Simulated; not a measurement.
# IrLaIn8, PBE: a self-consistent calculation at fixed positions

Program: an electronic-structure code (development build), plane waves with its own PAW datasets. The cell is a crystal's, with a point defect. It was generated, and needn't be a real material.

## Input

Lengths are in Å, energies in eV and positions fractional. Keys for the starting density, mixing and convergence are left out.

```yaml
crystal:
  lattice:
    - [4.655276, 0.109621, -0.039976]
    - [0.109621, 4.716942, 0.052759]
    - [-0.104586, 0.13803, 12.752189]
  atoms:
    - { symbol: Ir, position: [0.01264, 0.007102, 0.492414] }
    - { symbol: La, position: [0.979059, 0.021409, 0.801018] }
    - { symbol: In, position: [0.492739, 0.021264, 0.003299] }
    - { symbol: In, position: [0.995287, 0.500791, 0.004942] }
    - { symbol: In, position: [0.991484, 0.510571, 0.627058] }
    - { symbol: In, position: [0.482767, 0.008918, 0.615456] }
    - { symbol: In, position: [0.987167, 0.501407, 0.381479] }
    - { symbol: In, position: [0.500305, 0.010414, 0.382585] }
    - { symbol: In, position: [0.484193, 0.505363, 0.80347] }
    - { symbol: In, position: [0.505066, 0.493086, 0.196122] }
kpoints:
  mp_grid: { grid: [4, 4, 2], shift: [0.5, 0.5, 0.0] }
magnetization:
  spin_polarized: false
scf:
  occupations: { method: fermi_dirac }
  lower_state_search: "off"
hamiltonian:
  pseudopotentials: { kind: paw }
  xc: pbe
basis:
  ecutwfc: 420
```

## Result

- Free energy: -62970.0151 eV per cell, -6297.0015 eV per atom (its zero depends on the PAW datasets)
- Energy extrapolated to zero smearing: -62969.9384 eV per cell
- Valence electrons: 132
- k-points at the start of the run: 16
- Spin: not polarised

Electrons near each atom are the smooth valence density's integral over a sphere (radii in Å: Ir 1.40, La 1.40, In 1.40). The spheres may overlap, only waves up to 11 Å⁻¹ are summed, and the values aren't ionic charges.

| Atom | Electrons |
|---|---|
| Ir 1 | 15.97 |
| La 2 | 8.27 |
| In 3 | 11.35 |
| In 4 | 11.34 |
| In 5 | 11.48 |
| In 6 | 11.52 |
| In 7 | 11.44 |
| In 8 | 11.47 |
| In 9 | 11.48 |
| In 10 | 11.31 |

Long-wave Fourier components of the smooth valence density, as its integral over the cell times exp(-iG·r), in electrons:

| h k l | d, Å | Re | Im |
|---|---|---|---|
| 0 0 1 | 12.748 | -16.5 | 8.71 |
| 0 0 2 | 6.374 | 16.0 | 5.26 |
| 0 1 0 | 4.712 | 0.27 | -3.42 |
| 1 0 0 | 4.651 | 0.36 | -0.73 |
| 0 1 1 | 4.453 | -18.7 | 4.54 |
| 1 0 -1 | 4.394 | -18.3 | -5.09 |
| 0 1 -1 | 4.388 | -17.8 | -5.68 |
| 1 0 1 | 4.345 | -15.8 | 6.59 |
| 0 0 3 | 4.250 | 9.01 | -7.92 |
| 0 1 2 | 3.831 | 23.8 | 3.57 |
| 1 0 -2 | 3.789 | 21.0 | -5.47 |
| 0 1 -2 | 3.749 | 22.2 | -5.72 |
| 1 0 2 | 3.726 | 19.1 | 2.78 |
| 1 1 0 | 3.391 | -17.4 | -0.60 |

This state isn't known to be the ground state.
